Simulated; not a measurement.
# I8, a composed functional: a self-consistent calculation at fixed positions

Program: an electronic-structure code (development build), plane waves with its own PAW datasets. The cell is strained, with displaced atoms. It was generated, and needn't be a real material.

## Input

Lengths are in Å, energies in eV and positions fractional. Keys for the starting density, mixing and convergence are left out.

```yaml
crystal:
  lattice:
    - [3.294364, 7.106673, 0.030445]
    - [3.671268, -2.560601, -0.16109]
    - [3.792803, 2.07296, -9.389515]
  atoms:
    - { symbol: I, position: [0.161301, 0.036383, 0.87404] }
    - { symbol: I, position: [0.612089, 0.510251, 0.88063] }
    - { symbol: I, position: [0.519686, 0.138988, 0.388015] }
    - { symbol: I, position: [0.992404, 0.670914, 0.379475] }
    - { symbol: I, position: [0.401344, 0.589153, 0.09857] }
    - { symbol: I, position: [0.867162, 0.033142, 0.125719] }
    - { symbol: I, position: [0.046204, 0.412652, 0.607037] }
    - { symbol: I, position: [0.532555, 0.863815, 0.619314] }
kpoints:
  mp_grid: { grid: [2, 3, 1], shift: [0, 0, 0] }
magnetization:
  spin_polarized: false
scf:
  occupations: { method: cold, width: 0.0242 }
hamiltonian:
  pseudopotentials: { kind: paw }
  xc: { preset: r2scan0, exx: 0.278 }
basis:
  ecutwfc: 500
```

## Result

The hybrid ran on the mesh above. Its free energy and density were then corrected to a 3×4×2 mesh, by adding the change that an r2SCAN run showed between the two meshes.

- Free energy: -60223.6659 eV per cell, -7527.9582 eV per atom (its zero depends on the PAW datasets)
- Valence electrons: 136
- k-points at the start of the run: 4
- Spin: not polarised

Electrons near each atom are the smooth valence density's integral over a sphere (radii in Å: I 1.40). The spheres may overlap, only waves up to 11 Å⁻¹ are summed, and the values aren't ionic charges.

| Atom | Electrons |
|---|---|
| I 1 | 15.00 |
| I 2 | 15.17 |
| I 3 | 15.15 |
| I 4 | 15.09 |
| I 5 | 15.16 |
| I 6 | 14.98 |
| I 7 | 15.08 |
| I 8 | 15.14 |

Long-wave Fourier components of the smooth valence density, as its integral over the cell times exp(-iG·r), in electrons:

| h k l | d, Å | Re | Im |
|---|---|---|---|
| 0 0 1 | 9.305 | -0.81 | 1.16 |
| 1 0 1 | 7.135 | 1.92 | -5.92 |
| 1 0 0 | 7.116 | -5.79 | 0.67 |
| 1 0 2 | 4.843 | -1.96 | -3.23 |
| 1 0 -1 | 4.825 | -12.0 | 1.76 |
| 0 0 2 | 4.652 | 11.9 | 0.89 |
| 0 1 1 | 4.354 | 2.47 | -4.94 |
| 0 1 0 | 4.210 | 0.94 | 6.44 |
| 1 -1 0 | 4.143 | 0.88 | 6.52 |
| 1 -1 -1 | 3.885 | 43.0 | -1.36 |
| 2 0 1 | 3.857 | 3.60 | 5.64 |
| 0 1 2 | 3.722 | 1.73 | 2.16 |
| 1 -1 1 | 3.692 | 40.3 | 10.2 |
| 2 0 2 | 3.568 | 40.8 | -2.44 |

This state isn't known to be the ground state.
